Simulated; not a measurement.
# HfBe3Fe2, PBE: a self-consistent calculation at fixed positions

Program: an electronic-structure code (development build), plane waves with its own PAW datasets. The cell is a known structure type with other elements put in, then strained and with its atoms displaced. It was generated, and needn't be a real material.

## Input

Lengths are in Å, energies in eV and positions fractional. Keys for the starting density, mixing and convergence are left out.

```yaml
crystal:
  lattice:
    - [3.051139, 0.012406, 0.004787]
    - [-1.514826, 2.64007, 0.011754]
    - [0.01222, 0.041701, 7.803768]
  atoms:
    - { symbol: Hf, position: [0.02079, 0.981984, 0.502246] }
    - { symbol: Be, position: [0.353788, 0.681517, 0.664303] }
    - { symbol: Be, position: [0.683002, 0.337468, 0.321563] }
    - { symbol: Be, position: [0.98216, 0.983535, 0.997707] }
    - { symbol: Fe, position: [0.315667, 0.635148, 0.169313] }
    - { symbol: Fe, position: [0.690139, 0.34304, 0.844303] }
kpoints:
  mp_grid: { grid: [7, 7, 3], shift: [0.5, 0.5, 0.0] }
magnetization:
  spin_polarized: false
scf:
  occupations: { method: fermi_dirac }
  lower_state_search: "off"
hamiltonian:
  pseudopotentials: { kind: paw }
  xc: pbe
basis:
  ecutwfc: 420
```

## Result

- Free energy: -24956.0944 eV per cell, -4159.3491 eV per atom (its zero depends on the PAW datasets)
- Energy extrapolated to zero smearing: -24955.9914 eV per cell
- Valence electrons: 64
- k-points at the start of the run: 74
- Spin: not polarised

Electrons near each atom are the smooth valence density's integral over a sphere (radii in Å: Hf 1.40, Be 1.31, Fe 1.40). The spheres may overlap, only waves up to 11 Å⁻¹ are summed, and the values aren't ionic charges.

| Atom | Electrons |
|---|---|
| Hf 1 | 24.79 |
| Be 2 | 3.04 |
| Be 3 | 3.01 |
| Be 4 | 2.60 |
| Fe 5 | 15.96 |
| Fe 6 | 15.90 |

Long-wave Fourier components of the smooth valence density, as its integral over the cell times exp(-iG·r), in electrons:

| h k l | d, Å | Re | Im |
|---|---|---|---|
| 0 0 1 | 7.803 | -8.42 | -0.39 |
| 0 0 2 | 3.902 | 8.34 | 0.38 |
| 1 0 0 | 2.653 | 7.62 | -1.82 |
| 0 1 0 | 2.646 | 2.94 | 0.99 |
| 1 -1 0 | 2.634 | 4.81 | -2.87 |
| 0 0 3 | 2.601 | -35.1 | 3.51 |
| 1 0 1 | 2.518 | -34.1 | 3.44 |
| 0 1 1 | 2.514 | -7.90 | -1.26 |
| 1 0 -1 | 2.505 | -3.15 | 2.17 |
| 0 1 -1 | 2.498 | -34.0 | -4.24 |
| 1 -1 -1 | 2.498 | -33.9 | 4.25 |
| 1 -1 1 | 2.494 | -5.04 | 2.62 |
| 1 0 2 | 2.202 | 1.49 | -0.86 |
| 0 1 2 | 2.201 | 31.9 | 0.89 |

This state isn't known to be the ground state.
